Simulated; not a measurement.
# KCdF6Cs2, PBE0: a self-consistent calculation at fixed positions

Program: an electronic-structure code (development build), plane waves with its own PAW datasets. The cell is a known structure type with other elements put in, at an estimated volume. It was generated, and needn't be a real material.

## Input

Lengths are in Å, energies in eV and positions fractional. Keys for the starting density, mixing and convergence are left out.

```yaml
crystal:
  lattice:
    - [0.0, 4.623194, 4.623194]
    - [4.623194, 0.0, 4.623194]
    - [4.623194, 4.623194, 0.0]
  atoms:
    - { symbol: K, position: [0.5, 0.5, 0.5] }
    - { symbol: Cd, position: [0.0, 0.0, 0.0] }
    - { symbol: F, position: [0.785, 0.215, 0.215] }
    - { symbol: F, position: [0.215, 0.785, 0.215] }
    - { symbol: F, position: [0.215, 0.785, 0.785] }
    - { symbol: F, position: [0.785, 0.215, 0.785] }
    - { symbol: F, position: [0.215, 0.215, 0.785] }
    - { symbol: F, position: [0.785, 0.785, 0.215] }
    - { symbol: Cs, position: [0.25, 0.25, 0.25] }
    - { symbol: Cs, position: [0.75, 0.75, 0.75] }
kpoints:
  mp_grid: { grid: [2, 2, 2], shift: [0, 0, 0] }
magnetization:
  spin_polarized: false
scf:
  occupations: { method: fermi_dirac, width: 0.0132 }
hamiltonian:
  pseudopotentials: { kind: paw }
  xc: pbe0
basis:
  ecutwfc: 420
```

## Result

The hybrid ran on the mesh above. Its free energy and density were then corrected to a 4×4×4 mesh, by adding the change that a PBE run showed between the two meshes.

- Free energy: -25999.9491 eV per cell, -2599.9949 eV per atom (its zero depends on the PAW datasets)
- Valence electrons: 89
- k-points at the start of the run: 3
- Spin: not polarised

Electrons near each atom are the smooth valence density's integral over a sphere (radii in Å: K 1.40, Cd 1.40, F 0.96, Cs 1.40). The spheres may overlap, only waves up to 11 Å⁻¹ are summed, and the values aren't ionic charges.

| Atom | Electrons |
|---|---|
| K 1 | 7.86 |
| Cd 2 | 19.55 |
| F 3 | 6.74 |
| F 4 | 6.74 |
| F 5 | 6.74 |
| F 6 | 6.74 |
| F 7 | 6.74 |
| F 8 | 6.74 |
| Cs 9 | 6.69 |
| Cs 10 | 6.69 |

Long-wave Fourier components of the smooth valence density, as its integral over the cell times exp(-iG·r), in electrons:

| h k l | d, Å | Re | Im |
|---|---|---|---|
| 0 0 1 | 5.338 | 18.7 | 0.00 |
| 0 1 0 | 5.338 | 18.7 | 0.00 |
| 1 0 0 | 5.338 | 18.7 | 0.00 |
| 1 1 1 | 5.338 | 18.7 | 0.00 |
| 0 1 1 | 4.623 | 26.4 | 0.00 |
| 1 0 1 | 4.623 | 26.4 | 0.00 |
| 1 1 0 | 4.623 | 26.4 | 0.00 |
| 1 2 1 | 3.269 | 17.2 | 0.00 |
| 2 1 1 | 3.269 | 17.2 | 0.00 |
| 0 1 -1 | 3.269 | 17.2 | 0.00 |
| 1 0 -1 | 3.269 | 17.2 | 0.00 |
| 1 1 2 | 3.269 | 17.2 | 0.00 |
| 1 -1 0 | 3.269 | 17.2 | 0.00 |
| 0 1 2 | 2.788 | 6.11 | 0.00 |

This state isn't known to be the ground state.
